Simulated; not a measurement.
# Mn10C4, PBE: a self-consistent calculation at fixed positions

Program: an electronic-structure code (development build), plane waves with its own PAW datasets. The cell is strained, with displaced atoms. It was generated, and needn't be a real material.

## Input

Lengths are in Å, energies in eV and positions fractional. Keys for the starting density, mixing and convergence are left out.

```yaml
crystal:
  lattice:
    - [0.009231, 4.643304, -0.00381]
    - [5.796121, -2.309906, 0.030512]
    - [0.655674, 0.005574, -5.079237]
  atoms:
    - { symbol: Mn, position: [0.197717, 0.210724, 0.569514] }
    - { symbol: Mn, position: [0.997623, 0.798132, 0.935698] }
    - { symbol: Mn, position: [0.797904, 0.78684, 0.42573] }
    - { symbol: Mn, position: [0.992067, 0.203374, 0.076222] }
    - { symbol: Mn, position: [0.807214, 0.443186, 0.713089] }
    - { symbol: Mn, position: [0.381778, 0.560199, 0.792574] }
    - { symbol: Mn, position: [0.183027, 0.54181, 0.308339] }
    - { symbol: Mn, position: [0.640324, 0.443054, 0.195362] }
    - { symbol: Mn, position: [0.590655, 0.003618, 0.763021] }
    - { symbol: Mn, position: [0.409391, 0.008336, 0.252863] }
    - { symbol: C, position: [0.416766, 0.217046, 0.932187] }
    - { symbol: C, position: [0.174829, 0.758313, 0.569534] }
    - { symbol: C, position: [0.59258, 0.782069, 0.072283] }
    - { symbol: C, position: [0.811502, 0.218808, 0.431284] }
kpoints:
  mp_grid: { grid: [4, 3, 4], shift: [0.5, 0.0, 0.5] }
magnetization:
  spin_polarized: false
scf:
  occupations: { method: fermi_dirac }
  lower_state_search: "off"
hamiltonian:
  pseudopotentials: { kind: paw }
  xc: pbe
basis:
  ecutwfc: 420
```

## Result

- Free energy: -39991.6252 eV per cell, -2856.5447 eV per atom (its zero depends on the PAW datasets)
- Energy extrapolated to zero smearing: -39991.3103 eV per cell
- Valence electrons: 166
- k-points at the start of the run: 24
- Spin: not polarised

Electrons near each atom are the smooth valence density's integral over a sphere (radii in Å: Mn 1.40, C 1.06). The spheres may overlap, only waves up to 11 Å⁻¹ are summed, and the values aren't ionic charges.

| Atom | Electrons |
|---|---|
| Mn 1 | 15.12 |
| Mn 2 | 15.05 |
| Mn 3 | 15.11 |
| Mn 4 | 15.08 |
| Mn 5 | 15.31 |
| Mn 6 | 15.23 |
| Mn 7 | 15.29 |
| Mn 8 | 15.28 |
| Mn 9 | 15.33 |
| Mn 10 | 15.30 |
| C 11 | 3.96 |
| C 12 | 3.93 |
| C 13 | 3.94 |
| C 14 | 3.97 |

Long-wave Fourier components of the smooth valence density, as its integral over the cell times exp(-iG·r), in electrons:

| h k l | d, Å | Re | Im |
|---|---|---|---|
| 0 1 0 | 5.757 | -7.34 | -1.89 |
| 0 0 1 | 5.082 | 1.08 | -0.53 |
| 1 0 0 | 4.312 | 1.36 | 2.67 |
| 1 -1 0 | 4.301 | 1.28 | -0.59 |
| 0 1 1 | 4.066 | 1.24 | -0.74 |
| 0 1 -1 | 3.597 | 3.52 | 0.64 |
| 1 0 1 | 3.368 | -3.44 | 1.23 |
| 1 -1 -1 | 3.357 | 1.26 | -1.91 |
| 1 -1 1 | 3.213 | -6.82 | -1.93 |
| 1 0 -1 | 3.213 | 4.12 | 5.62 |
| 1 1 0 | 2.964 | -10.7 | -0.56 |
| 1 -2 0 | 2.953 | -12.4 | -2.98 |
| 0 2 0 | 2.878 | 8.63 | -1.06 |
| 1 1 1 | 2.675 | 14.4 | 1.69 |

This state isn't known to be the ground state.
